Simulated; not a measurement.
# BeAs, PBE: a self-consistent calculation at fixed positions

Program: an electronic-structure code (development build), plane waves with its own PAW datasets. The cell is a known structure type with other elements put in, then strained and with its atoms displaced. It was generated, and needn't be a real material.

## Input

Lengths are in Å, energies in eV and positions fractional. Keys for the starting density, mixing and convergence are left out.

```yaml
crystal:
  lattice:
    - [3.162095, 0.031007, -0.009045]
    - [-1.554195, 2.715144, -0.014827]
    - [-0.008822, -0.021792, 3.064582]
  atoms:
    - { symbol: Be, position: [0.029359, 0.966802, 0.036244] }
    - { symbol: As, position: [0.677332, 0.320297, 0.506886] }
kpoints:
  mp_grid: { grid: [6, 7, 6], shift: [0.0, 0.0, 0.0] }
magnetization:
  spin_polarized: false
scf:
  occupations: { method: fermi_dirac }
  lower_state_search: "off"
hamiltonian:
  pseudopotentials: { kind: paw }
  xc: pbe
basis:
  ecutwfc: 420
```

## Result

- Free energy: -4947.9431 eV per cell, -2473.9715 eV per atom (its zero depends on the PAW datasets)
- Energy extrapolated to zero smearing: -4947.9323 eV per cell
- Valence electrons: 17
- k-points at the start of the run: 128
- Spin: not polarised

Electrons near each atom are the smooth valence density's integral over a sphere (radii in Å: Be 1.31, As 1.40). The spheres may overlap, only waves up to 11 Å⁻¹ are summed, and the values aren't ionic charges.

| Atom | Electrons |
|---|---|
| Be 1 | 2.07 |
| As 2 | 14.27 |

Long-wave Fourier components of the smooth valence density, as its integral over the cell times exp(-iG·r), in electrons:

| h k l | d, Å | Re | Im |
|---|---|---|---|
| 0 0 1 | 3.064 | -9.63 | 0.28 |
| 1 0 0 | 2.760 | -3.78 | 8.43 |
| 0 1 0 | 2.730 | -3.64 | -8.42 |
| 1 -1 0 | 2.713 | -5.48 | -7.50 |
| 1 0 -1 | 2.063 | 3.57 | -6.45 |
| 0 1 -1 | 2.053 | 2.86 | 6.79 |
| 1 0 1 | 2.038 | 2.93 | -6.68 |
| 1 -1 1 | 2.034 | 4.77 | 5.44 |
| 1 -1 -1 | 2.029 | 4.30 | 5.86 |
| 0 1 1 | 2.024 | 3.37 | 6.37 |
| 1 1 0 | 1.591 | 5.41 | 0.08 |
| 2 -1 0 | 1.581 | 5.28 | -1.14 |
| 1 -2 0 | 1.564 | 5.20 | -1.20 |
| 0 0 2 | 1.532 | 5.08 | -0.41 |

This state isn't known to be the ground state.
